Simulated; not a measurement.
# Pd5ZnSe, PBEsol +U: a self-consistent calculation at fixed positions

Program: an electronic-structure code (development build), plane waves with its own PAW datasets. The cell is strained, with displaced atoms. It was generated, and needn't be a real material.

## Input

Lengths are in Å, energies in eV and positions fractional. Keys for the starting density, mixing and convergence are left out.

```yaml
crystal:
  lattice:
    - [3.95652, -0.007162, 0.005209]
    - [-0.007162, 3.959167, 0.021025]
    - [0.00915, 0.036927, 6.957834]
  atoms:
    - { symbol: Pd, position: [0.440915, 0.99063, 0.7137], spin: 1, spin_axis: [-0.41808, -0.42679, 0.80191] }
    - { symbol: Pd, position: [0.997557, 0.53446, 0.706528], spin: 1, spin_axis: [-0.18112, -0.41043, 0.89372] }
    - { symbol: Pd, position: [0.457372, 0.038707, 0.254425], spin: 1, spin_axis: [-0.13725, 0.93719, 0.32068] }
    - { symbol: Pd, position: [0.05652, 0.545208, 0.263688], spin: 1, spin_axis: [0.59225, -0.17915, 0.78559] }
    - { symbol: Pd, position: [0.007551, 0.018296, 0.999678], spin: 1, spin_axis: [0.71674, 0.68391, -0.13617] }
    - { symbol: Zn, position: [0.495685, 0.514463, 0.009511] }
    - { symbol: Se, position: [0.996872, 0.010349, 0.470598] }
kpoints:
  mp_grid: { grid: [5, 5, 3], shift: [0.0, 0.5, 0.5] }
magnetization:
  noncollinear: true
  spin_orbit: false
scf:
  occupations: { method: fermi_dirac, width: 0.0371 }
hamiltonian:
  pseudopotentials: { kind: paw }
  xc: pbesol
  hubbard:
    sites: [{ species: Pd, l: d, u_eff: 3.27 }]
    projectors: all-electron-ortho-atomic
basis:
  ecutwfc: 420
```

## Result

- Free energy: -43235.6618 eV per cell, -6176.5231 eV per atom (its zero depends on the PAW datasets)
- Energy extrapolated to zero smearing: -43235.6568 eV per cell
- Valence electrons: 118
- k-points at the start of the run: 75
- Spin: spinor wavefunctions, with every site's spin moment under 0.01 μB

Electrons near each atom are the smooth valence density's integral over a sphere (radii in Å: Pd 1.40, Zn 1.40, Se 1.40). The spheres may overlap, only waves up to 11 Å⁻¹ are summed, and the values aren't ionic charges.

| Atom | Electrons |
|---|---|
| Pd 1 | 17.40 |
| Pd 2 | 17.39 |
| Pd 3 | 17.67 |
| Pd 4 | 17.65 |
| Pd 5 | 17.44 |
| Zn 6 | 11.34 |
| Se 7 | 15.42 |

Eigenvalues of the Hubbard occupation matrices (spin and orbital together):

- Pd 1 4d: 0.90 0.90 0.95 0.95 0.96 0.96 0.98 0.98 0.99 0.99
- Pd 2 4d: 0.90 0.90 0.95 0.95 0.97 0.97 0.98 0.98 0.99 0.99
- Pd 3 4d: 0.89 0.89 0.96 0.96 0.96 0.96 0.98 0.98 0.98 0.98
- Pd 4 4d: 0.89 0.89 0.95 0.95 0.97 0.97 0.97 0.97 0.98 0.98
- Pd 5 4d: 0.95 0.95 0.95 0.95 0.97 0.97 0.97 0.97 0.98 0.98

Long-wave Fourier components of the smooth valence density, as its integral over the cell times exp(-iG·r), in electrons:

| h k l | d, Å | Re | Im |
|---|---|---|---|
| 0 0 1 | 6.957 | 3.12 | -4.26 |
| 0 1 0 | 3.959 | 17.1 | 2.84 |
| 1 0 0 | 3.957 | 17.3 | -14.0 |
| 0 0 2 | 3.479 | -15.5 | -6.31 |
| 0 1 1 | 3.457 | -9.38 | -2.40 |
| 1 0 1 | 3.443 | -12.5 | -0.09 |
| 1 0 -1 | 3.435 | -5.53 | 0.86 |
| 0 1 -1 | 3.425 | -3.38 | 0.27 |
| 1 -1 0 | 2.804 | -12.5 | -8.00 |
| 1 1 0 | 2.793 | -11.4 | 1.14 |
| 0 1 2 | 2.627 | 12.3 | 0.13 |
| 1 0 2 | 2.616 | 11.1 | 13.5 |
| 1 0 -2 | 2.609 | 12.9 | 4.52 |
| 1 -1 -1 | 2.606 | 13.1 | 4.44 |

This state isn't known to be the ground state.
